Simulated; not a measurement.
# LaO6Ba2Nb, HSE06: a self-consistent calculation at fixed positions

Program: an electronic-structure code (development build), plane waves with its own PAW datasets. The cell is a known structure type with other elements put in, then strained and with its atoms displaced. It was generated, and needn't be a real material.

## Input

Lengths are in Å, energies in eV and positions fractional. Keys for the starting density, mixing and convergence are left out.

```yaml
crystal:
  lattice:
    - [-0.002792, 4.236026, 4.239607]
    - [4.238544, 0.001064, 4.235751]
    - [4.240603, 4.234229, -0.000995]
  atoms:
    - { symbol: La, position: [0.996808, 0.037204, 0.993907] }
    - { symbol: O, position: [0.704716, 0.290835, 0.272948] }
    - { symbol: O, position: [0.271613, 0.753798, 0.283514] }
    - { symbol: O, position: [0.287369, 0.757308, 0.737424] }
    - { symbol: O, position: [0.766188, 0.196405, 0.740928] }
    - { symbol: O, position: [0.296932, 0.253713, 0.722149] }
    - { symbol: O, position: [0.737155, 0.737396, 0.264801] }
    - { symbol: Ba, position: [0.232484, 0.275918, 0.246586] }
    - { symbol: Ba, position: [0.730979, 0.716048, 0.755809] }
    - { symbol: Nb, position: [0.490305, 0.496012, 0.521961] }
kpoints:
  mp_grid: { grid: [2, 2, 2], shift: [0, 0, 0] }
magnetization:
  spin_polarized: false
scf:
  occupations: { method: fermi_dirac }
hamiltonian:
  pseudopotentials: { kind: paw }
  xc: hse06
basis:
  ecutwfc: 420
```

## Result

The hybrid ran on the mesh above. Its free energy and density were then corrected to a 4×4×4 mesh, by adding the change that a PBE run showed between the two meshes.

- Free energy: -26134.5556 eV per cell, -2613.4556 eV per atom (its zero depends on the PAW datasets)
- Valence electrons: 80
- k-points at the start of the run: 8
- Spin: not polarised

Electrons near each atom are the smooth valence density's integral over a sphere (radii in Å: La 1.40, O 0.95, Ba 1.40, Nb 1.40). The spheres may overlap, only waves up to 11 Å⁻¹ are summed, and the values aren't ionic charges.

| Atom | Electrons |
|---|---|
| La 1 | 8.65 |
| O 2 | 5.81 |
| O 3 | 5.76 |
| O 4 | 5.76 |
| O 5 | 5.77 |
| O 6 | 5.86 |
| O 7 | 5.72 |
| Ba 8 | 7.34 |
| Ba 9 | 7.37 |
| Nb 10 | 12.12 |

Long-wave Fourier components of the smooth valence density, as its integral over the cell times exp(-iG·r), in electrons:

| h k l | d, Å | Re | Im |
|---|---|---|---|
| 1 0 0 | 4.897 | -7.51 | -0.16 |
| 0 0 1 | 4.894 | -6.11 | 1.59 |
| 1 1 1 | 4.893 | -4.72 | -0.30 |
| 0 1 0 | 4.891 | -4.63 | -1.38 |
| 0 1 1 | 4.241 | 14.6 | 1.05 |
| 1 1 0 | 4.238 | 14.9 | -2.26 |
| 1 0 1 | 4.235 | 15.1 | -0.20 |
| 1 0 -1 | 2.999 | 9.28 | 2.48 |
| 1 -1 0 | 2.997 | 9.07 | 1.60 |
| 2 1 1 | 2.997 | 8.61 | 2.53 |
| 1 1 2 | 2.996 | 9.26 | 1.75 |
| 1 2 1 | 2.996 | 6.77 | 3.03 |
| 0 1 -1 | 2.995 | 8.25 | -2.93 |
| 1 -1 -1 | 2.558 | 0.69 | 0.29 |

This state isn't known to be the ground state.
